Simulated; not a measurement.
# ZrGe, HSE06: a self-consistent calculation at fixed positions

Program: an electronic-structure code (development build), plane waves with its own PAW datasets. The cell is a known structure type with other elements put in, at an estimated volume. It was generated, and needn't be a real material.

## Input

Lengths are in Å, energies in eV and positions fractional. Keys for the starting density, mixing and convergence are left out.

```yaml
crystal:
  lattice:
    - [0.0, 2.671558, 2.671558]
    - [2.671558, 0.0, 2.671558]
    - [2.671558, 2.671558, 0.0]
  atoms:
    - { symbol: Zr, position: [0.0, 0.0, 0.0] }
    - { symbol: Ge, position: [0.5, 0.5, 0.5] }
kpoints:
  mp_grid: { grid: [4, 4, 4], shift: [0, 0, 0] }
magnetization:
  spin_polarized: false
scf:
  occupations: { method: fermi_dirac }
hamiltonian:
  pseudopotentials: { kind: paw }
  xc: hse06
basis:
  ecutwfc: 420
```

## Result

The hybrid ran on the mesh above. Its free energy and density were then corrected to a 6×6×6 mesh, by adding the change that a PBE run showed between the two meshes.

- Free energy: -8483.5232 eV per cell, -4241.7616 eV per atom (its zero depends on the PAW datasets)
- Valence electrons: 26
- k-points at the start of the run: 8
- Spin: not polarised

Electrons near each atom are the smooth valence density's integral over a sphere (radii in Å: Zr 1.40, Ge 1.40). The spheres may overlap, only waves up to 11 Å⁻¹ are summed, and the values aren't ionic charges.

| Atom | Electrons |
|---|---|
| Zr 1 | 10.13 |
| Ge 2 | 13.43 |

Long-wave Fourier components of the smooth valence density, as its integral over the cell times exp(-iG·r), in electrons:

| h k l | d, Å | Re | Im |
|---|---|---|---|
| 0 0 1 | 3.085 | -3.83 | 0.00 |
| 0 1 0 | 3.085 | -3.83 | 0.00 |
| 1 0 0 | 3.085 | -3.83 | 0.00 |
| 1 1 1 | 3.085 | -3.83 | 0.00 |
| 0 1 1 | 2.672 | 14.1 | 0.00 |
| 1 0 1 | 2.672 | 14.1 | 0.00 |
| 1 1 0 | 2.672 | 14.1 | 0.00 |
| 1 2 1 | 1.889 | 9.72 | 0.00 |
| 2 1 1 | 1.889 | 9.72 | 0.00 |
| 0 1 -1 | 1.889 | 9.72 | 0.00 |
| 1 0 -1 | 1.889 | 9.72 | 0.00 |
| 1 1 2 | 1.889 | 9.72 | 0.00 |
| 1 -1 0 | 1.889 | 9.72 | 0.00 |
| 0 1 2 | 1.611 | -4.13 | 0.00 |

This state isn't known to be the ground state.
